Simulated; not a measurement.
# BaNiY2O5, r2SCAN +U: a self-consistent calculation at fixed positions

Program: an electronic-structure code (development build), plane waves with its own PAW datasets. The cell is a slab in vacuum. It was generated, and needn't be a real material.

## Input

Lengths are in Å, energies in eV and positions fractional. Keys for the starting density, mixing and convergence are left out.

```yaml
crystal:
  lattice:
    - [6.313236, 0.0, 0.0]
    - [0.890558, -3.619877, 0.0]
    - [0.0, 0.0, 21.50604682]
  atoms:
    - { symbol: Ba, position: [0.002714, 0.98376, 0.39523768] }
    - { symbol: Ni, position: [0.231485, 0.34624, 0.51458485], spin: 2.0 }
    - { symbol: "Y", position: [0.922996, 0.024221, 0.56046541] }
    - { symbol: "Y", position: [0.547331, 0.711455, 0.4646461] }
    - { symbol: O, position: [0.388931, 0.29836, 0.41610364] }
    - { symbol: O, position: [0.574279, 0.182547, 0.5314558] }
    - { symbol: O, position: [0.110368, 0.41131, 0.60476232] }
    - { symbol: O, position: [0.92474, 0.530983, 0.48592126] }
    - { symbol: O, position: [0.243581, 0.847179, 0.50873555] }
kpoints:
  mp_grid: { grid: [3, 5, 1], shift: [0.0, 0.5, 0.0] }
magnetization:
  spin_polarized: true
scf:
  occupations: { method: fermi_dirac, width: 0.0561 }
  lower_state_search: "off"
hamiltonian:
  pseudopotentials: { kind: paw }
  xc: r2scan
  hubbard:
    projectors: all-electron-ortho-atomic
    sites: [{ species: Ni, l: d, u: 3.94, j: 0.55 }]
efield:
  axis: 3
  dipole_correction: true
basis:
  ecutwfc: 500
```

## Result

- Free energy: -22379.5679 eV per cell, -2486.6187 eV per atom (its zero depends on the PAW datasets)
- Energy extrapolated to zero smearing: -22379.5573 eV per cell
- Valence electrons: 80
- k-points at the start of the run: 8
- Spin: collinear
- Total spin moment of the cell: about 2.0 μB

Electrons near each atom are the smooth valence density's integral over a sphere (radii in Å: Ba 1.40, Ni 1.38, Y 1.40, O 0.95). The spheres may overlap, only waves up to 11 Å⁻¹ are summed, and the values aren't ionic charges. The spin moments are the program's own, from other spheres that don't overlap.

| Atom | Electrons | Spin moment, μB |
|---|---|---|
| Ba 1 | 7.35 | 0.02 |
| Ni 2 | 18.18 | 1.53 |
| Y 3 | 8.94 | 0.01 |
| Y 4 | 9.09 | 0.01 |
| O 5 | 5.61 | 0.02 |
| O 6 | 5.70 | 0.04 |
| O 7 | 5.57 | -0.06 |
| O 8 | 5.73 | 0.04 |
| O 9 | 5.88 | 0.01 |

Eigenvalues of the Hubbard occupation matrices (spin up; spin down):

- Ni 2 3d: 0.94 0.99 0.99 0.99 1.00; 0.15 0.19 0.98 0.99 1.00

Long-wave Fourier components of the smooth valence density, as its integral over the cell times exp(-iG·r), in electrons:

| h k l | d, Å | Re | Im |
|---|---|---|---|
| 0 0 1 | 21.506 | -73.7 | -0.94 |
| 0 0 2 | 10.753 | 57.6 | 0.28 |
| 0 0 3 | 7.169 | -38.2 | 2.16 |
| 1 0 0 | 6.130 | 8.58 | -18.1 |
| 1 0 1 | 5.896 | -5.38 | 21.0 |
| 1 0 -1 | 5.896 | -7.45 | 13.0 |
| 0 0 4 | 5.377 | 21.8 | -5.37 |
| 1 0 2 | 5.326 | -0.53 | -21.7 |
| 1 0 -2 | 5.326 | 2.93 | -6.71 |
| 1 0 3 | 4.659 | 6.26 | 20.6 |
| 1 0 -3 | 4.659 | 2.02 | 1.27 |
| 0 0 5 | 4.301 | -12.0 | 8.14 |
| 1 0 4 | 4.042 | -9.46 | -18.3 |
| 1 0 -4 | 4.042 | -4.29 | 1.14 |

This state isn't known to be the ground state.
